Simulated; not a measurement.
# Sb2Se4Sn, PBE with spin-orbit coupling: a self-consistent calculation at fixed positions

Program: an electronic-structure code (development build), plane waves with its own PAW datasets. The cell is a known structure type with other elements put in, at an estimated volume. It was generated, and needn't be a real material.

## Input

Lengths are in Å, energies in eV and positions fractional. Keys for the starting density, mixing and convergence are left out.

```yaml
crystal:
  lattice:
    - [0.0, 5.772084, 0.0]
    - [5.772084, 0.0, 0.0]
    - [2.886042, 2.886042, -5.773583]
  atoms:
    - { symbol: Sb, position: [0.5, 0.5, 0.0] }
    - { symbol: Sb, position: [0.25, 0.75, 0.5] }
    - { symbol: Se, position: [0.876, 0.3123, 0.7792] }
    - { symbol: Se, position: [0.6877, 0.6552, 0.2208] }
    - { symbol: Se, position: [0.3448, 0.9085, 0.7792] }
    - { symbol: Se, position: [0.0915, 0.124, 0.2208] }
    - { symbol: Sn, position: [0.75, 0.25, 0.5] }
kpoints:
  mp_grid: { grid: [4, 4, 3], shift: [0.0, 0.0, 0.0] }
magnetization:
  noncollinear: true
  spin_orbit: true
scf:
  occupations: { method: fermi_dirac }
hamiltonian:
  pseudopotentials: { kind: paw_fr }
  xc: pbe
basis:
  ecutwfc: 420
```

## Result

- Free energy: -40875.3436 eV per cell, -5839.3348 eV per atom (its zero depends on the PAW datasets)
- Energy extrapolated to zero smearing: -40875.2814 eV per cell
- Valence electrons: 108
- k-points at the start of the run: 26
- Spin: spinor wavefunctions, with every site's spin moment under 0.01 μB

Electrons near each atom are the smooth valence density's integral over a sphere (radii in Å: Sb 1.40, Se 1.40, Sn 1.40). The spheres may overlap, only waves up to 11 Å⁻¹ are summed, and the values aren't ionic charges.

| Atom | Electrons |
|---|---|
| Sb 1 | 13.13 |
| Sb 2 | 13.02 |
| Se 3 | 15.08 |
| Se 4 | 15.08 |
| Se 5 | 15.08 |
| Se 6 | 15.08 |
| Sn 7 | 12.47 |

Long-wave Fourier components of the smooth valence density, as its integral over the cell times exp(-iG·r), in electrons:

| h k l | d, Å | Re | Im |
|---|---|---|---|
| 0 0 1 | 5.774 | -1.30 | 0.00 |
| 0 1 0 | 5.163 | -3.65 | -2.65 |
| 0 1 1 | 5.163 | -3.65 | 2.65 |
| 1 0 0 | 5.163 | -3.65 | 2.65 |
| 1 0 1 | 5.163 | -3.65 | -2.66 |
| 1 1 1 | 4.082 | -8.54 | 0.00 |
| 1 -1 0 | 4.082 | -8.54 | 0.00 |
| 1 1 0 | 3.333 | 28.2 | -43.4 |
| 1 1 2 | 3.333 | 28.2 | 43.4 |
| 1 -1 1 | 3.333 | 28.2 | -43.4 |
| 1 -1 -1 | 3.333 | 28.2 | 43.4 |
| 0 1 2 | 3.202 | -13.6 | 4.72 |
| 0 1 -1 | 3.202 | -13.6 | -4.72 |
| 1 0 2 | 3.202 | -13.6 | -4.72 |

This state isn't known to be the ground state.
